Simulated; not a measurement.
# Mg4Ti4O12, PBE +U: a self-consistent calculation at fixed positions

Program: an electronic-structure code (development build), plane waves with its own PAW datasets. The cell matches entry 9003758 of the Crystallography Open Database, at 0.971 times its volume per atom.

## Input

Lengths are in Å, energies in eV and positions fractional. Keys for the starting density, mixing and convergence are left out.

```yaml
crystal:
  lattice:
    - [2.50231849, -1.44472006, 9.1748443]
    - [-2.50231849, 1.44471016, 4.58742215]
    - [2.50231849, 4.33414039, 0.0]
  atoms:
    - { symbol: Mg, position: [0.35563, 0.35563, 0.0] }
    - { symbol: Mg, position: [0.85563, 0.35563, 0.5] }
    - { symbol: Mg, position: [0.14437, 0.64437, 0.5] }
    - { symbol: Mg, position: [0.64437, 0.64437, 0.0] }
    - { symbol: Ti, position: [0.14496, 0.14496, 0.0] }
    - { symbol: Ti, position: [0.64496, 0.14496, 0.5] }
    - { symbol: Ti, position: [0.35504, 0.85504, 0.5] }
    - { symbol: Ti, position: [0.85504, 0.85504, 0.0] }
    - { symbol: O, position: [0.39346, 0.95231, 0.16885] }
    - { symbol: O, position: [0.89346, 0.95231, 0.66885] }
    - { symbol: O, position: [0.08846, 0.56231, 0.13615] }
    - { symbol: O, position: [0.58846, 0.56231, 0.63615] }
    - { symbol: O, position: [0.25731, 0.22461, 0.695] }
    - { symbol: O, position: [0.75731, 0.22461, 0.195] }
    - { symbol: O, position: [0.10654, 0.04769, 0.33115] }
    - { symbol: O, position: [0.60654, 0.04769, 0.83115] }
    - { symbol: O, position: [0.41154, 0.43769, 0.36385] }
    - { symbol: O, position: [0.91154, 0.43769, 0.86385] }
    - { symbol: O, position: [0.24269, 0.77539, 0.805] }
    - { symbol: O, position: [0.74269, 0.77539, 0.305] }
kpoints:
  mp_grid: { grid: [3, 4, 4], shift: [0.5, 0.0, 0.5] }
magnetization:
  spin_polarized: false
scf:
  occupations: { method: fermi_dirac }
hamiltonian:
  pseudopotentials: { kind: paw }
  xc: pbe
  hubbard:
    projectors: all-electron-ortho-atomic
    sites: [{ species: Ti, l: d, u: 5.71, j: 0.94 }]
basis:
  ecutwfc: 420
```

## Result

- Free energy: -24515.8666 eV per cell, -1225.7933 eV per atom (its zero depends on the PAW datasets)
- Energy extrapolated to zero smearing: -24515.8666 eV per cell
- Valence electrons: 160
- k-points at the start of the run: 24
- Spin: not polarised

Electrons near each atom are the smooth valence density's integral over a sphere (radii in Å: Mg 1.40, Ti 1.40, O 0.95). The spheres may overlap, only waves up to 11 Å⁻¹ are summed, and the values aren't ionic charges.

| Atom | Electrons |
|---|---|
| Mg 1 | 9.72 |
| Mg 2 | 9.72 |
| Mg 3 | 9.72 |
| Mg 4 | 9.72 |
| Ti 5 | 12.20 |
| Ti 6 | 12.20 |
| Ti 7 | 12.20 |
| Ti 8 | 12.20 |
| O 9 | 5.83 |
| O 10 | 5.83 |
| O 11 | 5.83 |
| O 12 | 5.83 |
| O 13 | 5.83 |
| O 14 | 5.83 |
| O 15 | 5.83 |
| O 16 | 5.83 |
| O 17 | 5.83 |
| O 18 | 5.83 |
| O 19 | 5.83 |
| O 20 | 5.83 |

Eigenvalues of the Hubbard occupation matrices (for one spin):

- Ti 5 3d: 0.16 0.16 0.16 0.30 0.30
- Ti 6 3d: 0.16 0.16 0.16 0.30 0.30
- Ti 7 3d: 0.16 0.16 0.16 0.30 0.30
- Ti 8 3d: 0.16 0.16 0.16 0.30 0.30

Long-wave Fourier components of the smooth valence density, as its integral over the cell times exp(-iG·r), in electrons:

| h k l | d, Å | Re | Im |
|---|---|---|---|
| 2 1 0 | 4.587 | -7.76 | 0.00 |
| 1 0 1 | 4.134 | 5.59 | 0.00 |
| 0 1 0 | 4.134 | 5.59 | 0.00 |
| 1 0 -1 | 4.134 | 5.59 | 0.00 |
| 1 1 -1 | 3.667 | -22.0 | 0.00 |
| 2 0 0 | 3.667 | -22.0 | 0.00 |
| 1 1 1 | 3.667 | -22.0 | 0.00 |
| 3 1 -1 | 2.695 | -41.8 | 0.00 |
| 3 1 1 | 2.695 | -41.8 | 0.00 |
| 2 2 0 | 2.695 | -41.8 | 0.00 |
| 1 -1 1 | 2.502 | 27.7 | 0.00 |
| 0 0 2 | 2.502 | 27.7 | 0.00 |
| 1 -1 -1 | 2.502 | 27.7 | 0.00 |
| 3 2 -1 | 2.324 | -1.35 | 0.00 |

This state isn't known to be the ground state.
